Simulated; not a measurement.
# BiBa2Sb2, r2SCANh: a self-consistent calculation at fixed positions

Program: an electronic-structure code (development build), plane waves with its own PAW datasets. The cell is strained, with displaced atoms. It was generated, and needn't be a real material.

## Input

Lengths are in Å, energies in eV and positions fractional. Keys for the starting density, mixing and convergence are left out.

```yaml
crystal:
  lattice:
    - [-2.325901, 3.767096, 4.799008]
    - [4.722078, 0.004846, 0.030329]
    - [2.333658, 3.758985, -4.788946]
  atoms:
    - { symbol: Bi, position: [0.04594, 0.980571, 0.030202] }
    - { symbol: Ba, position: [0.738258, 0.233891, 0.319966] }
    - { symbol: Ba, position: [0.27433, 0.858714, 0.780438] }
    - { symbol: Sb, position: [0.689692, 0.611758, 0.657189] }
    - { symbol: Sb, position: [0.30093, 0.496436, 0.329699] }
kpoints:
  mp_grid: { grid: [2, 3, 2], shift: [0, 0, 0] }
magnetization:
  spin_polarized: false
scf:
  occupations: { method: fermi_dirac }
hamiltonian:
  pseudopotentials: { kind: paw }
  xc: r2scanh
basis:
  ecutwfc: 500
```

## Result

The hybrid ran on the mesh above. Its free energy and density were then corrected to a 3×4×3 mesh, by adding the change that an r2SCAN run showed between the two meshes.

- Free energy: -37340.3347 eV per cell, -7468.0669 eV per atom (its zero depends on the PAW datasets)
- Valence electrons: 65
- k-points at the start of the run: 8
- Spin: not polarised

Electrons near each atom are the smooth valence density's integral over a sphere (radii in Å: Bi 1.40, Ba 1.40, Sb 1.40). The spheres may overlap, only waves up to 11 Å⁻¹ are summed, and the values aren't ionic charges.

| Atom | Electrons |
|---|---|
| Bi 1 | 12.96 |
| Ba 2 | 7.43 |
| Ba 3 | 7.47 |
| Sb 4 | 13.27 |
| Sb 5 | 13.23 |

Long-wave Fourier components of the smooth valence density, as its integral over the cell times exp(-iG·r), in electrons:

| h k l | d, Å | Re | Im |
|---|---|---|---|
| 1 0 0 | 5.935 | 1.56 | -3.67 |
| 0 0 1 | 5.919 | -2.73 | -2.28 |
| 1 0 -1 | 4.809 | 23.1 | -4.69 |
| 0 1 0 | 4.260 | -5.26 | 7.15 |
| 1 -1 -1 | 4.217 | -12.1 | -10.4 |
| 0 1 1 | 4.003 | 5.75 | 3.84 |
| 1 -1 0 | 3.996 | 13.2 | -1.44 |
| 1 0 1 | 3.763 | 4.51 | -8.93 |
| 1 1 0 | 3.096 | 13.8 | -3.33 |
| 0 1 -1 | 3.088 | 27.2 | -2.72 |
| 2 -1 -1 | 3.059 | 21.4 | 2.75 |
| 1 -1 -2 | 3.058 | 18.8 | 7.03 |
| 2 0 0 | 2.967 | -13.6 | -4.53 |
| 0 0 2 | 2.960 | -6.20 | 0.20 |

This state isn't known to be the ground state.
